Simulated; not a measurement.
# Sn5GdMn2Sr2, r2SCAN: a self-consistent calculation at fixed positions

Program: an electronic-structure code (development build), plane waves with its own PAW datasets. The cell is a stack of two films. It was generated, and needn't be a real material.

## Input

Lengths are in Å, energies in eV and positions fractional. Keys for the starting density, mixing and convergence are left out.

```yaml
crystal:
  lattice:
    - [4.699151, 0.015159, 0.008801]
    - [0.015159, 4.779796, -0.009734]
    - [0.024369, -0.026954, 13.218093]
  atoms:
    - { symbol: Sn, position: [0.178155, 0.698985, 0.265353] }
    - { symbol: Sn, position: [0.719663, 0.704643, 0.060476] }
    - { symbol: Sn, position: [0.169295, 0.217505, 0.084007] }
    - { symbol: Gd, position: [0.673912, 0.165147, 0.28165] }
    - { symbol: Mn, position: [0.101399, 0.597941, 0.534378] }
    - { symbol: Mn, position: [0.63532, 0.088135, 0.556808] }
    - { symbol: Sn, position: [0.095432, 0.107119, 0.918714] }
    - { symbol: Sn, position: [0.630568, 0.681185, 0.732687] }
    - { symbol: Sr, position: [0.15815, 0.114845, 0.679091] }
    - { symbol: Sr, position: [0.598469, 0.688065, 0.431026] }
kpoints:
  mp_grid: { grid: [4, 4, 2], shift: [0.0, 0.5, 0.0] }
magnetization:
  spin_polarized: false
scf:
  occupations: { method: fermi_dirac, width: 0.0219 }
  lower_state_search: standard
hamiltonian:
  pseudopotentials: { kind: paw }
  xc: r2scan
basis:
  ecutwfc: 500
```

## Result

- Free energy: -54438.0702 eV per cell, -5443.8070 eV per atom (its zero depends on the PAW datasets)
- Energy extrapolated to zero smearing: -54438.0576 eV per cell
- Valence electrons: 138
- k-points at the start of the run: 16
- Spin: not polarised

Electrons near each atom are the smooth valence density's integral over a sphere (radii in Å: Sn 1.40, Gd 1.40, Mn 1.40, Sr 1.40). The spheres may overlap, only waves up to 11 Å⁻¹ are summed, and the values aren't ionic charges.

| Atom | Electrons |
|---|---|
| Sn 1 | 12.27 |
| Sn 2 | 12.06 |
| Sn 3 | 12.49 |
| Gd 4 | 15.85 |
| Mn 5 | 14.06 |
| Mn 6 | 14.20 |
| Sn 7 | 12.42 |
| Sn 8 | 12.10 |
| Sr 9 | 8.19 |
| Sr 10 | 8.37 |

Long-wave Fourier components of the smooth valence density, as its integral over the cell times exp(-iG·r), in electrons:

| h k l | d, Å | Re | Im |
|---|---|---|---|
| 0 0 1 | 13.218 | -11.0 | -9.37 |
| 0 0 2 | 6.609 | 5.94 | -17.8 |
| 0 1 0 | 4.780 | 9.90 | 3.78 |
| 1 0 0 | 4.699 | 3.09 | 5.69 |
| 0 1 -1 | 4.501 | 7.78 | -13.0 |
| 0 1 1 | 4.489 | 3.96 | -6.34 |
| 1 0 1 | 4.433 | 14.6 | -6.97 |
| 1 0 -1 | 4.422 | 11.4 | -10.0 |
| 0 0 3 | 4.406 | 7.38 | 12.4 |
| 0 1 -2 | 3.881 | -0.42 | -3.20 |
| 0 1 2 | 3.865 | -2.04 | 0.12 |
| 1 0 2 | 3.837 | 9.64 | -4.00 |
| 1 0 -2 | 3.823 | 11.1 | -2.07 |
| 1 1 0 | 3.362 | -10.2 | 0.42 |

This state isn't known to be the ground state.
